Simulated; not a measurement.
# O12V4Cd4, PBE +U: a self-consistent calculation at fixed positions

Program: an electronic-structure code (development build), plane waves with its own PAW datasets. The cell is a known structure type with other elements put in, at an estimated volume. It was generated, and needn't be a real material.

## Input

Lengths are in Å, energies in eV and positions fractional. Keys for the starting density, mixing and convergence are left out.

```yaml
crystal:
  lattice:
    - [0.0, 9.25076712, 0.0]
    - [-5.34093525, 6.16717472, 4.503333]
    - [0.0, 6.16717472, 4.503333]
  atoms:
    - { symbol: O, position: [0.0, 0.085, 0.665] }
    - { symbol: O, position: [0.5, 0.585, 0.165] }
    - { symbol: O, position: [0.2075, 0.7075, 0.0425] }
    - { symbol: O, position: [0.7075, 0.2075, 0.5425] }
    - { symbol: O, position: [0.2925, 0.2075, 0.5425] }
    - { symbol: O, position: [0.7925, 0.7075, 0.0425] }
    - { symbol: O, position: [0.2925, 0.7925, 0.4575] }
    - { symbol: O, position: [0.7925, 0.2925, 0.9575] }
    - { symbol: O, position: [0.0, 0.915, 0.335] }
    - { symbol: O, position: [0.5, 0.415, 0.835] }
    - { symbol: O, position: [0.2075, 0.2925, 0.9575] }
    - { symbol: O, position: [0.7075, 0.7925, 0.4575] }
    - { symbol: V, position: [0.0, 0.0, 0.0] }
    - { symbol: V, position: [0.5, 0.5, 0.5] }
    - { symbol: V, position: [0.0, 0.0, 0.5] }
    - { symbol: V, position: [0.5, 0.5, 0.0] }
    - { symbol: Cd, position: [0.0, 0.5, 0.25] }
    - { symbol: Cd, position: [0.5, 0.0, 0.75] }
    - { symbol: Cd, position: [0.0, 0.5, 0.75] }
    - { symbol: Cd, position: [0.5, 0.0, 0.25] }
kpoints:
  mp_grid: { grid: [4, 4, 5], shift: [0.5, 0.5, 0.0] }
magnetization:
  spin_polarized: true
scf:
  occupations: { method: fermi_dirac }
hamiltonian:
  pseudopotentials: { kind: paw }
  xc: pbe
  hubbard:
    projectors: all-electron-ortho-atomic
    sites: [{ species: V, l: d, u_eff: 3.48 }]
basis:
  ecutwfc: 420
```

## Result

- Free energy: -51470.1958 eV per cell, -2573.5098 eV per atom (its zero depends on the PAW datasets)
- Energy extrapolated to zero smearing: -51470.1923 eV per cell
- Valence electrons: 204
- k-points at the start of the run: 40
- Spin: collinear

Electrons near each atom are the smooth valence density's integral over a sphere (radii in Å: O 0.95, V 1.40, Cd 1.40). The spheres may overlap, only waves up to 11 Å⁻¹ are summed, and the values aren't ionic charges. The spin moments are the program's own, from other spheres that don't overlap.

| Atom | Electrons | Spin moment, μB |
|---|---|---|
| O 1 | 5.70 | -0.04 |
| O 2 | 5.70 | -0.04 |
| O 3 | 5.70 | -0.04 |
| O 4 | 5.70 | -0.04 |
| O 5 | 5.70 | -0.04 |
| O 6 | 5.70 | -0.04 |
| O 7 | 5.70 | -0.04 |
| O 8 | 5.70 | -0.04 |
| O 9 | 5.70 | -0.04 |
| O 10 | 5.70 | -0.04 |
| O 11 | 5.70 | -0.04 |
| O 12 | 5.70 | -0.04 |
| V 13 | 12.99 | 0.88 |
| V 14 | 12.99 | 0.88 |
| V 15 | 12.99 | 0.88 |
| V 16 | 12.99 | 0.88 |
| Cd 17 | 18.66 | 0.00 |
| Cd 18 | 18.66 | 0.00 |
| Cd 19 | 18.66 | 0.00 |
| Cd 20 | 18.66 | 0.00 |

Long-wave Fourier components of the smooth valence density, as its integral over the cell times exp(-iG·r), in electrons:

| h k l | d, Å | Re | Im |
|---|---|---|---|
| 1 0 1 | 4.376 | 0.05 | 0.00 |
| 1 2 1 | 4.376 | -0.05 | 0.00 |
| 1 -1 0 | 3.816 | -9.13 | 0.00 |
| 1 1 0 | 3.816 | -9.13 | 0.00 |
| 2 2 2 | 3.816 | -9.15 | 0.00 |
| 2 0 0 | 2.728 | 68.4 | 0.00 |
| 1 1 2 | 2.728 | 68.5 | 0.00 |
| 1 3 2 | 2.728 | 68.5 | 0.00 |
| 0 2 0 | 2.671 | 58.8 | 0.00 |
| 3 1 2 | 2.671 | 58.7 | 0.00 |
| 3 3 2 | 2.671 | 58.7 | 0.00 |
| 1 0 -1 | 2.333 | 0.21 | 0.00 |
| 1 -2 -1 | 2.333 | -0.21 | 0.00 |
| 3 0 1 | 2.297 | -27.2 | 0.00 |

This state isn't known to be the ground state.
